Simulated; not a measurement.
# S7KP2As, PBE: a self-consistent calculation at fixed positions

Program: an electronic-structure code (development build), plane waves with its own PAW datasets. The cell is a known structure type with other elements put in, then strained and with its atoms displaced. It was generated, and needn't be a real material.

## Input

Lengths are in Å, energies in eV and positions fractional. Keys for the starting density, mixing and convergence are left out.

```yaml
crystal:
  lattice:
    - [4.476861, 4.852117, -0.134725]
    - [4.515187, -4.88576, 0.069026]
    - [1.051478, 0.123763, -6.59556]
  atoms:
    - { symbol: S, position: [0.686304, 0.652344, 0.247067] }
    - { symbol: S, position: [0.370824, 0.311807, 0.687558] }
    - { symbol: S, position: [0.906462, 0.494576, 0.797865] }
    - { symbol: S, position: [0.49145, 0.121167, 0.170417] }
    - { symbol: K, position: [0.910082, 0.083842, 0.496352] }
    - { symbol: P, position: [0.934904, 0.652557, 0.10417] }
    - { symbol: P, position: [0.388934, 0.020248, 0.896302] }
    - { symbol: As, position: [0.517659, 0.51319, 0.989623] }
    - { symbol: S, position: [0.076338, 0.961307, 0.026826] }
    - { symbol: S, position: [0.160974, 0.521414, 0.269871] }
    - { symbol: S, position: [0.460177, 0.836451, 0.773443] }
kpoints:
  mp_grid: { grid: [3, 3, 3], shift: [0.5, 0.0, 0.5] }
magnetization:
  spin_polarized: false
scf:
  occupations: { method: fermi_dirac, width: 0.079 }
  lower_state_search: "off"
hamiltonian:
  pseudopotentials: { kind: paw }
  xc: pbe
basis:
  ecutwfc: 420
```

## Result

- Free energy: -14217.8368 eV per cell, -1292.5306 eV per atom (its zero depends on the PAW datasets)
- Energy extrapolated to zero smearing: -14217.8367 eV per cell
- Valence electrons: 76
- k-points at the start of the run: 14
- Spin: not polarised

Electrons near each atom are the smooth valence density's integral over a sphere (radii in Å: S 1.32, K 1.40, P 1.39, As 1.40). The spheres may overlap, only waves up to 11 Å⁻¹ are summed, and the values aren't ionic charges.

| Atom | Electrons |
|---|---|
| S 1 | 5.78 |
| S 2 | 5.14 |
| S 3 | 5.08 |
| S 4 | 5.23 |
| K 5 | 7.78 |
| P 6 | 5.47 |
| P 7 | 6.09 |
| As 8 | 13.67 |
| S 9 | 5.49 |
| S 10 | 5.24 |
| S 11 | 6.08 |

Long-wave Fourier components of the smooth valence density, as its integral over the cell times exp(-iG·r), in electrons:

| h k l | d, Å | Re | Im |
|---|---|---|---|
| 0 1 0 | 6.602 | -8.95 | 1.82 |
| 0 0 1 | 6.584 | 19.3 | -0.14 |
| 1 0 0 | 6.510 | -10.2 | 0.18 |
| 1 0 1 | 5.015 | -11.3 | -7.93 |
| 0 1 1 | 4.901 | -7.69 | 9.72 |
| 1 -1 0 | 4.866 | 11.6 | -4.37 |
| 0 1 -1 | 4.454 | -14.4 | 5.66 |
| 1 1 0 | 4.434 | 3.96 | -2.69 |
| 1 0 -1 | 4.320 | -17.2 | 2.34 |
| 1 1 1 | 3.996 | 10.1 | -4.61 |
| 1 -1 1 | 3.991 | 5.67 | -15.0 |
| 1 -1 -1 | 3.840 | 6.37 | -10.7 |
| 1 1 -1 | 3.425 | -1.72 | -5.17 |
| 0 2 0 | 3.301 | 18.3 | -9.00 |

This state isn't known to be the ground state.
